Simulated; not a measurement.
# Sc4F8, a composed functional: a self-consistent calculation at fixed positions

Program: an electronic-structure code (development build), plane waves with its own PAW datasets. The cell is a known structure type with other elements put in, then strained and with its atoms displaced. It was generated, and needn't be a real material.

## Input

Lengths are in Å, energies in eV and positions fractional. Keys for the starting density, mixing and convergence are left out.

```yaml
crystal:
  lattice:
    - [5.318227, 0.005718, 0.003798]
    - [0.005696, 5.304737, -0.005736]
    - [-0.906307, -0.006743, 5.378969]
  atoms:
    - { symbol: Sc, position: [0.285346, 0.032894, 0.227512] }
    - { symbol: Sc, position: [0.686928, 0.497426, 0.308708] }
    - { symbol: Sc, position: [0.695301, 0.972232, 0.801113] }
    - { symbol: Sc, position: [0.290169, 0.505812, 0.719406] }
    - { symbol: F, position: [0.455482, 0.733743, 0.470088] }
    - { symbol: F, position: [0.550532, 0.261646, 0.039182] }
    - { symbol: F, position: [0.54459, 0.260008, 0.522299] }
    - { symbol: F, position: [0.444412, 0.731351, 0.978986] }
    - { symbol: F, position: [0.019649, 0.332016, 0.335935] }
    - { symbol: F, position: [0.983144, 0.80393, 0.176968] }
    - { symbol: F, position: [0.874654, 0.672953, 0.636107] }
    - { symbol: F, position: [0.032183, 0.163174, 0.841655] }
kpoints:
  mp_grid: { grid: [4, 4, 4], shift: [0.0, 0.5, 0.5] }
magnetization:
  spin_polarized: false
scf:
  occupations: { method: fermi_dirac }
  lower_state_search: "off"
hamiltonian:
  pseudopotentials: { kind: paw }
  xc: { exchange: pbe, correlation: pbe }
basis:
  ecutwfc: 420
```

## Result

- Free energy: -15024.3205 eV per cell, -1252.0267 eV per atom (its zero depends on the PAW datasets)
- Energy extrapolated to zero smearing: -15024.1646 eV per cell
- Valence electrons: 100
- k-points at the start of the run: 32
- Spin: not polarised

Electrons near each atom are the smooth valence density's integral over a sphere (radii in Å: Sc 1.40, F 0.96). The spheres may overlap, only waves up to 11 Å⁻¹ are summed, and the values aren't ionic charges.

| Atom | Electrons |
|---|---|
| Sc 1 | 9.79 |
| Sc 2 | 10.32 |
| Sc 3 | 9.80 |
| Sc 4 | 9.82 |
| F 5 | 6.80 |
| F 6 | 6.79 |
| F 7 | 6.80 |
| F 8 | 6.80 |
| F 9 | 6.75 |
| F 10 | 6.72 |
| F 11 | 6.75 |
| F 12 | 6.72 |

Long-wave Fourier components of the smooth valence density, as its integral over the cell times exp(-iG·r), in electrons:

| h k l | d, Å | Re | Im |
|---|---|---|---|
| 0 0 1 | 5.380 | -2.17 | -2.00 |
| 0 1 0 | 5.305 | -3.17 | 0.52 |
| 1 0 0 | 5.245 | -11.1 | 2.22 |
| 1 0 -1 | 4.111 | 3.13 | -1.60 |
| 0 1 -1 | 3.781 | 15.8 | -1.55 |
| 0 1 1 | 3.773 | 10.7 | 0.00 |
| 1 1 0 | 3.733 | 1.59 | -2.60 |
| 1 -1 0 | 3.726 | 4.01 | -0.91 |
| 1 0 1 | 3.479 | -1.71 | -4.17 |
| 1 1 -1 | 3.254 | 24.0 | 4.93 |
| 1 -1 -1 | 3.245 | 26.2 | 0.68 |
| 1 -1 1 | 2.909 | -21.9 | 5.41 |
| 1 1 1 | 2.909 | -12.9 | 0.57 |
| 0 0 2 | 2.690 | -9.24 | 2.98 |

This state isn't known to be the ground state.
